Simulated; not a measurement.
# CoHf, a composed functional: a self-consistent calculation at fixed positions

Program: an electronic-structure code (development build), plane waves with its own PAW datasets. The cell is a known structure type with other elements put in, at an estimated volume. It was generated, and needn't be a real material.

## Input

Lengths are in Å, energies in eV and positions fractional. Keys for the starting density, mixing and convergence are left out.

```yaml
crystal:
  lattice:
    - [3.313804, 0.0, 0.0]
    - [0.0, 3.313804, 0.0]
    - [0.0, 0.0, 3.313804]
  atoms:
    - { symbol: Co, position: [0.0, 0.0, 0.0] }
    - { symbol: Hf, position: [0.5, 0.5, 0.5] }
kpoints:
  mp_grid: { grid: [4, 4, 4], shift: [0, 0, 0] }
magnetization:
  spin_polarized: false
scf:
  occupations: { method: fermi_dirac }
hamiltonian:
  pseudopotentials: { kind: paw }
  xc:
    exchange: pbe
    correlation: pbe
    exx: { coeff: 0.112, omega: 0.247 }
basis:
  ecutwfc: 420
```

## Result

The hybrid ran on the mesh above. Its free energy and density were then corrected to a 5×5×5 mesh, by adding the change that a PBE run showed between the two meshes.

- Free energy: -20846.7467 eV per cell, -10423.3733 eV per atom (its zero depends on the PAW datasets)
- Valence electrons: 43
- k-points at the start of the run: 10
- Spin: not polarised

Electrons near each atom are the smooth valence density's integral over a sphere (radii in Å: Co 1.39, Hf 1.40). The spheres may overlap, only waves up to 11 Å⁻¹ are summed, and the values aren't ionic charges.

| Atom | Electrons |
|---|---|
| Co 1 | 16.55 |
| Hf 2 | 23.73 |

Long-wave Fourier components of the smooth valence density, as its integral over the cell times exp(-iG·r), in electrons:

| h k l | d, Å | Re | Im |
|---|---|---|---|
| 0 0 1 | 3.314 | -5.12 | 0.00 |
| 0 1 0 | 3.314 | -5.12 | 0.00 |
| 1 0 0 | 3.314 | -5.12 | 0.00 |
| 0 1 1 | 2.343 | 25.1 | 0.00 |
| 0 1 -1 | 2.343 | 25.1 | 0.00 |
| 1 0 1 | 2.343 | 25.1 | 0.00 |
| 1 0 -1 | 2.343 | 25.1 | 0.00 |
| 1 1 0 | 2.343 | 25.1 | 0.00 |
| 1 -1 0 | 2.343 | 25.1 | 0.00 |
| 1 1 1 | 1.913 | -2.41 | 0.00 |
| 1 1 -1 | 1.913 | -2.41 | 0.00 |
| 1 -1 1 | 1.913 | -2.41 | 0.00 |
| 1 -1 -1 | 1.913 | -2.41 | 0.00 |
| 0 0 2 | 1.657 | 17.3 | 0.00 |

This state isn't known to be the ground state.
